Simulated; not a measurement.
# As8H4P2Cs2, r2SCAN: a self-consistent calculation at fixed positions

Program: an electronic-structure code (development build), plane waves with its own PAW datasets. The cell is a known structure type with other elements put in, at an estimated volume. It was generated, and needn't be a real material.

## Input

Lengths are in Å, energies in eV and positions fractional. Keys for the starting density, mixing and convergence are left out.

```yaml
crystal:
  lattice:
    - [9.07084, 0.0, 0.0]
    - [0.0, 7.317893, 0.0]
    - [-1.703855, 0.0, 5.329233]
  atoms:
    - { symbol: As, position: [0.3222, 0.75, 0.8447] }
    - { symbol: As, position: [0.6778, 0.25, 0.1553] }
    - { symbol: H, position: [0.348, 0.75, 0.195] }
    - { symbol: H, position: [0.652, 0.25, 0.805] }
    - { symbol: P, position: [0.237, 0.75, 0.5293] }
    - { symbol: P, position: [0.763, 0.25, 0.4707] }
    - { symbol: As, position: [0.3898, 0.75, 0.3874] }
    - { symbol: As, position: [0.6102, 0.25, 0.6126] }
    - { symbol: H, position: [0.0, 0.5, 0.5] }
    - { symbol: H, position: [0.0, 0.0, 0.5] }
    - { symbol: As, position: [0.1266, 0.554, 0.4178] }
    - { symbol: As, position: [0.8734, 0.054, 0.5822] }
    - { symbol: As, position: [0.8734, 0.446, 0.5822] }
    - { symbol: As, position: [0.1266, 0.946, 0.4178] }
    - { symbol: Cs, position: [0.26569, 0.25, 0.0354] }
    - { symbol: Cs, position: [0.73431, 0.75, 0.9646] }
kpoints:
  mp_grid: { grid: [2, 3, 4], shift: [0.5, 0.0, 0.5] }
magnetization:
  spin_polarized: false
scf:
  occupations: { method: methfessel_paxton, width: 0.0142 }
  lower_state_search: "off"
hamiltonian:
  pseudopotentials: { kind: paw }
  xc: r2scan
basis:
  ecutwfc: 500
```

## Result

- Free energy: -51822.0118 eV per cell, -3238.8757 eV per atom (its zero depends on the PAW datasets)
- Energy extrapolated to zero smearing: -51822.0116 eV per cell
- Valence electrons: 152
- k-points at the start of the run: 8
- Spin: not polarised

Electrons near each atom are the smooth valence density's integral over a sphere (radii in Å: As 1.40, H 0.66, P 1.39, Cs 1.40). The spheres may overlap, only waves up to 11 Å⁻¹ are summed, and the values aren't ionic charges.

| Atom | Electrons |
|---|---|
| As 1 | 14.99 |
| As 2 | 14.99 |
| H 3 | 1.57 |
| H 4 | 1.57 |
| P 5 | 10.40 |
| P 6 | 10.40 |
| As 7 | 15.41 |
| As 8 | 15.41 |
| H 9 | 0.96 |
| H 10 | 0.96 |
| As 11 | 15.08 |
| As 12 | 15.08 |
| As 13 | 15.08 |
| As 14 | 15.08 |
| Cs 15 | 6.70 |
| Cs 16 | 6.70 |

Long-wave Fourier components of the smooth valence density, as its integral over the cell times exp(-iG·r), in electrons:

| h k l | d, Å | Re | Im |
|---|---|---|---|
| 1 0 0 | 8.640 | 5.33 | 0.00 |
| 1 1 0 | 5.584 | 49.4 | 0.00 |
| 1 -1 0 | 5.584 | -49.4 | 0.00 |
| 0 0 1 | 5.329 | -46.6 | 0.00 |
| 1 0 -1 | 5.316 | -14.0 | 0.00 |
| 2 0 0 | 4.320 | -26.6 | 0.00 |
| 0 1 1 | 4.308 | 1.48 | 0.00 |
| 0 1 -1 | 4.308 | -1.48 | 0.00 |
| 1 1 -1 | 4.301 | -26.4 | 0.00 |
| 1 -1 -1 | 4.301 | 26.4 | 0.00 |
| 1 0 1 | 4.021 | -34.7 | 0.00 |
| 2 0 -1 | 4.005 | 6.43 | 0.00 |
| 2 1 0 | 3.720 | -24.2 | 0.00 |
| 2 -1 0 | 3.720 | 24.2 | 0.00 |

This state isn't known to be the ground state.
